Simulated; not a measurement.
# CsF6Ag, PBE with spin-orbit coupling: a self-consistent calculation at fixed positions

Program: an electronic-structure code (development build), plane waves with its own PAW datasets. The cell is a known structure type with other elements put in, at an estimated volume. It was generated, and needn't be a real material.

## Input

Lengths are in Å, energies in eV and positions fractional. Keys for the starting density, mixing and convergence are left out.

```yaml
crystal:
  lattice:
    - [3.850573, 2.223125, 2.678406]
    - [-3.850573, 2.223125, 2.678406]
    - [0.0, -4.446261, 2.678406]
  atoms:
    - { symbol: Cs, position: [0.5, 0.5, 0.5] }
    - { symbol: F, position: [0.716, 0.789, 0.103] }
    - { symbol: F, position: [0.103, 0.716, 0.789] }
    - { symbol: F, position: [0.789, 0.103, 0.716] }
    - { symbol: F, position: [0.284, 0.211, 0.897] }
    - { symbol: F, position: [0.897, 0.284, 0.211] }
    - { symbol: F, position: [0.211, 0.897, 0.284] }
    - { symbol: Ag, position: [0.0, 0.0, 0.0] }
kpoints:
  mp_grid: { grid: [4, 4, 4], shift: [0.5, 0.5, 0.5] }
magnetization:
  noncollinear: true
  spin_orbit: true
scf:
  occupations: { method: fermi_dirac }
hamiltonian:
  pseudopotentials: { kind: paw_fr }
  xc: pbe
basis:
  ecutwfc: 420
```

## Result

- Free energy: -18112.4316 eV per cell, -2264.0540 eV per atom (its zero depends on the PAW datasets)
- Energy extrapolated to zero smearing: -18112.4313 eV per cell
- Valence electrons: 70
- k-points at the start of the run: 12
- Spin: spinor wavefunctions, with every site's spin moment under 0.01 μB

Electrons near each atom are the smooth valence density's integral over a sphere (radii in Å: Cs 1.40, F 0.96, Ag 1.40). The spheres may overlap, only waves up to 11 Å⁻¹ are summed, and the values aren't ionic charges.

| Atom | Electrons |
|---|---|
| Cs 1 | 6.68 |
| F 2 | 6.63 |
| F 3 | 6.63 |
| F 4 | 6.63 |
| F 5 | 6.63 |
| F 6 | 6.63 |
| F 7 | 6.63 |
| Ag 8 | 19.12 |

Long-wave Fourier components of the smooth valence density, as its integral over the cell times exp(-iG·r), in electrons:

| h k l | d, Å | Re | Im |
|---|---|---|---|
| 0 1 0 | 5.132 | 20.6 | 0.00 |
| 1 0 0 | 5.132 | 20.6 | 0.00 |
| 0 0 1 | 5.132 | 20.6 | 0.00 |
| 1 -1 0 | 3.851 | 15.5 | 0.00 |
| 0 1 -1 | 3.851 | 15.5 | 0.00 |
| 1 0 -1 | 3.851 | 15.5 | 0.00 |
| 0 1 1 | 3.441 | 19.4 | 0.00 |
| 1 0 1 | 3.441 | 19.4 | 0.00 |
| 1 1 0 | 3.441 | 19.4 | 0.00 |
| 1 -1 1 | 3.080 | 15.9 | 0.00 |
| 1 -1 -1 | 3.080 | 15.9 | 0.00 |
| 1 1 -1 | 3.080 | 15.9 | 0.00 |
| 1 1 1 | 2.678 | -14.7 | 0.00 |
| 0 2 0 | 2.566 | -2.13 | 0.00 |

This state isn't known to be the ground state.
